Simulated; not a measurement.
# NdSi2, r2SCAN: a self-consistent calculation at fixed positions

Program: an electronic-structure code (development build), plane waves with its own PAW datasets. The cell is a known structure type with other elements put in, then strained and with its atoms displaced. It was generated, and needn't be a real material.

## Input

Lengths are in Å, energies in eV and positions fractional. Keys for the starting density, mixing and convergence are left out.

```yaml
crystal:
  lattice:
    - [-0.038501, 2.952882, 2.954186]
    - [2.856556, 0.006233, 2.909452]
    - [2.890156, 2.941749, -0.027367]
  atoms:
    - { symbol: Nd, position: [0.992684, 0.010538, 0.011187] }
    - { symbol: Si, position: [0.271944, 0.207025, 0.300445] }
    - { symbol: Si, position: [0.747225, 0.71578, 0.786926] }
kpoints:
  mp_grid: { grid: [5, 5, 5], shift: [0.0, 0.0, 0.5] }
magnetization:
  spin_polarized: false
scf:
  occupations: { method: methfessel_paxton, width: 0.0746 }
  lower_state_search: standard
hamiltonian:
  pseudopotentials: { kind: paw }
  xc: r2scan
basis:
  ecutwfc: 500
```

## Result

- Free energy: -8618.4592 eV per cell, -2872.8197 eV per atom (its zero depends on the PAW datasets)
- Energy extrapolated to zero smearing: -8618.4593 eV per cell
- Valence electrons: 22
- k-points at the start of the run: 63
- Spin: not polarised

Electrons near each atom are the smooth valence density's integral over a sphere (radii in Å: Nd 1.40, Si 1.40). The spheres may overlap, only waves up to 11 Å⁻¹ are summed, and the values aren't ionic charges.

| Atom | Electrons |
|---|---|
| Nd 1 | 12.45 |
| Si 2 | 3.80 |
| Si 3 | 3.82 |

Long-wave Fourier components of the smooth valence density, as its integral over the cell times exp(-iG·r), in electrons:

| h k l | d, Å | Re | Im |
|---|---|---|---|
| 1 0 0 | 3.416 | 7.41 | 0.39 |
| 0 0 1 | 3.399 | 7.47 | -0.46 |
| 1 1 1 | 3.356 | 7.72 | -0.70 |
| 0 1 0 | 3.347 | 7.50 | -0.54 |
| 1 1 0 | 2.945 | 4.36 | -0.54 |
| 1 0 1 | 2.944 | 4.46 | 0.57 |
| 0 1 1 | 2.892 | 4.22 | -0.80 |
| 1 0 -1 | 2.089 | 3.51 | 0.43 |
| 2 1 1 | 2.088 | 3.55 | -0.18 |
| 0 1 -1 | 2.076 | 3.44 | 0.11 |
| 1 -1 0 | 2.065 | 3.37 | 0.31 |
| 1 1 2 | 2.062 | 3.37 | -0.58 |
| 1 2 1 | 2.038 | 3.25 | -0.48 |
| 2 1 0 | 1.788 | 2.05 | -0.01 |

This state isn't known to be the ground state.
